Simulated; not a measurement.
# ScSe, PBE: a self-consistent calculation at fixed positions

Program: an electronic-structure code (development build), plane waves with its own PAW datasets. The cell is a known structure type with other elements put in, then strained and with its atoms displaced. It was generated, and needn't be a real material.

## Input

Lengths are in Å, energies in eV and positions fractional. Keys for the starting density, mixing and convergence are left out.

```yaml
crystal:
  lattice:
    - [-0.006706, 2.601812, 2.654516]
    - [2.576251, -0.026322, 2.674132]
    - [2.588618, 2.633795, -0.038689]
  atoms:
    - { symbol: Sc, position: [0.508647, 0.531683, 0.475995] }
    - { symbol: Se, position: [0.019442, 0.949642, 0.046648] }
kpoints:
  mp_grid: { grid: [6, 6, 6], shift: [0.5, 0.5, 0.0] }
magnetization:
  spin_polarized: false
scf:
  occupations: { method: fermi_dirac }
  lower_state_search: "off"
hamiltonian:
  pseudopotentials: { kind: paw }
  xc: pbe
basis:
  ecutwfc: 420
```

## Result

- Free energy: -7607.5686 eV per cell, -3803.7843 eV per atom (its zero depends on the PAW datasets)
- Energy extrapolated to zero smearing: -7607.5472 eV per cell
- Valence electrons: 27
- k-points at the start of the run: 108
- Spin: not polarised

Electrons near each atom are the smooth valence density's integral over a sphere (radii in Å: Sc 1.40, Se 1.40). The spheres may overlap, only waves up to 11 Å⁻¹ are summed, and the values aren't ionic charges.

| Atom | Electrons |
|---|---|
| Sc 1 | 9.88 |
| Se 2 | 15.45 |

Long-wave Fourier components of the smooth valence density, as the integral over the cell of the density times exp(-iG·r), in electrons:

| h k l | d, Å | Re | Im |
|---|---|---|---|
| 0 0 1 | 3.071 | 4.20 | -4.23 |
| 0 1 0 | 3.052 | 4.16 | 4.77 |
| 1 0 0 | 3.023 | 4.52 | -1.00 |
| 1 1 1 | 3.013 | 4.56 | -0.43 |
| 1 1 0 | 2.683 | 15.5 | 0.49 |
| 1 0 1 | 2.631 | 14.7 | -3.45 |
| 0 1 1 | 2.586 | 15.3 | -0.04 |
| 0 1 -1 | 1.899 | 9.63 | 2.95 |
| 1 0 -1 | 1.869 | 10.8 | 0.49 |
| 2 1 1 | 1.858 | 10.6 | -2.15 |
| 1 2 1 | 1.855 | 10.5 | 0.48 |
| 1 1 2 | 1.846 | 10.2 | -2.57 |
| 1 -1 0 | 1.842 | 10.0 | -2.53 |
| 1 1 -1 | 1.623 | 2.76 | 4.02 |

This state isn't known to be the ground state.
